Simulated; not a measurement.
# SnAuMg, PBE: a self-consistent calculation at fixed positions

Program: an electronic-structure code (development build), plane waves with its own PAW datasets. The cell is strained, with displaced atoms. It was generated, and needn't be a real material.

## Input

Lengths are in Å, energies in eV and positions fractional. Keys for the starting density, mixing and convergence are left out.

```yaml
crystal:
  lattice:
    - [0.152015, 3.276148, 3.130358]
    - [3.244361, 0.070738, 3.211634]
    - [3.193267, 3.30633, 0.121833]
  atoms:
    - { symbol: Sn, position: [0.003596, 0.967204, 0.086983] }
    - { symbol: Au, position: [0.282564, 0.278512, 0.310032] }
    - { symbol: Mg, position: [0.498672, 0.488967, 0.484964] }
kpoints:
  mp_grid: { grid: [5, 5, 5], shift: [0.5, 0.0, 0.5] }
magnetization:
  spin_polarized: false
scf:
  occupations: { method: fermi_dirac }
  lower_state_search: "off"
hamiltonian:
  pseudopotentials: { kind: paw }
  xc: pbe
basis:
  ecutwfc: 420
```

## Result

- Free energy: -21097.5550 eV per cell, -7032.5183 eV per atom (its zero depends on the PAW datasets)
- Energy extrapolated to zero smearing: -21097.5345 eV per cell
- Valence electrons: 43
- k-points at the start of the run: 63
- Spin: not polarised

Electrons near each atom are the smooth valence density's integral over a sphere (radii in Å: Sn 1.40, Au 1.40, Mg 1.40). The spheres may overlap, only waves up to 11 Å⁻¹ are summed, and the values aren't ionic charges.

| Atom | Electrons |
|---|---|
| Sn 1 | 12.44 |
| Au 2 | 18.16 |
| Mg 3 | 9.25 |

Long-wave Fourier components of the smooth valence density, as its integral over the cell times exp(-iG·r), in electrons:

| h k l | d, Å | Re | Im |
|---|---|---|---|
| 1 1 1 | 3.792 | 11.0 | 5.21 |
| 0 1 0 | 3.684 | -0.82 | -12.0 |
| 0 0 1 | 3.597 | -4.56 | -18.1 |
| 1 0 0 | 3.553 | -1.04 | -13.3 |
| 1 0 1 | 3.255 | 4.16 | 2.97 |
| 0 1 1 | 3.137 | 4.77 | 4.81 |
| 1 1 0 | 3.105 | 4.24 | 6.62 |
| 1 1 2 | 2.294 | 13.3 | -11.0 |
| 1 2 1 | 2.282 | 17.0 | -6.38 |
| 2 1 1 | 2.259 | 16.4 | -8.10 |
| 0 1 -1 | 2.234 | 18.7 | 5.55 |
| 1 -1 0 | 2.224 | 20.1 | -1.92 |
| 1 0 -1 | 2.139 | 18.6 | 3.65 |
| 2 1 2 | 1.983 | -9.08 | -7.21 |

This state isn't known to be the ground state.
